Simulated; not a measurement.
# Sn2Br6, revPBE: a self-consistent calculation at fixed positions

Program: an electronic-structure code (development build), plane waves with its own PAW datasets. The cell is a known structure type with other elements put in, then strained and with its atoms displaced. It was generated, and needn't be a real material.

## Input

Lengths are in Å, energies in eV and positions fractional. Keys for the starting density, mixing and convergence are left out.

```yaml
crystal:
  lattice:
    - [6.69091, -0.015449, -0.008906]
    - [3.358985, -5.848898, 0.017608]
    - [2.18139, 0.018755, -6.278585]
  atoms:
    - { symbol: Sn, position: [0.175533, 0.676787, 0.998296] }
    - { symbol: Sn, position: [0.79763, 0.342527, 0.013998] }
    - { symbol: Br, position: [0.243547, 0.017031, 0.74403] }
    - { symbol: Br, position: [0.765666, 0.017993, 0.232292] }
    - { symbol: Br, position: [0.933165, 0.65139, 0.762775] }
    - { symbol: Br, position: [0.393899, 0.682077, 0.266783] }
    - { symbol: Br, position: [0.063608, 0.356902, 0.213674] }
    - { symbol: Br, position: [0.588576, 0.32315, 0.770416] }
kpoints:
  mp_grid: { grid: [3, 3, 3], shift: [0.5, 0.0, 0.5] }
magnetization:
  spin_polarized: false
scf:
  occupations: { method: gaussian, width: 0.2536 }
  lower_state_search: "off"
hamiltonian:
  pseudopotentials: { kind: paw }
  xc: revpbe
basis:
  ecutwfc: 420
```

## Result

- Free energy: -28790.2847 eV per cell, -3598.7856 eV per atom (its zero depends on the PAW datasets)
- Energy extrapolated to zero smearing: -28790.2071 eV per cell
- Valence electrons: 70
- k-points at the start of the run: 14
- Spin: not polarised

Electrons near each atom are the smooth valence density's integral over a sphere (radii in Å: Sn 1.40, Br 1.40). The spheres may overlap, only waves up to 11 Å⁻¹ are summed, and the values aren't ionic charges.

| Atom | Electrons |
|---|---|
| Sn 1 | 12.22 |
| Sn 2 | 12.25 |
| Br 3 | 6.07 |
| Br 4 | 6.17 |
| Br 5 | 6.10 |
| Br 6 | 6.10 |
| Br 7 | 6.14 |
| Br 8 | 6.14 |

Long-wave Fourier components of the smooth valence density, as its integral over the cell times exp(-iG·r), in electrons:

| h k l | d, Å | Re | Im |
|---|---|---|---|
| 0 0 1 | 6.276 | 26.1 | -0.69 |
| 0 1 0 | 5.841 | -11.9 | -0.21 |
| 1 1 0 | 5.573 | 14.8 | 0.69 |
| 1 0 0 | 5.541 | 10.4 | 0.22 |
| 1 0 1 | 4.931 | 10.8 | 1.03 |
| 1 1 1 | 4.928 | 11.5 | -0.81 |
| 0 1 -1 | 4.292 | -10.8 | -1.31 |
| 0 1 1 | 4.260 | -10.5 | -0.27 |
| 1 1 -1 | 3.676 | 11.3 | 2.85 |
| 1 0 -1 | 3.657 | 6.77 | 1.92 |
| 1 2 0 | 3.325 | -15.5 | 0.48 |
| 1 -1 0 | 3.305 | -19.3 | -2.58 |
| 2 1 1 | 3.290 | 15.1 | 0.94 |
| 1 -1 1 | 3.167 | 1.32 | -0.44 |

This state isn't known to be the ground state.
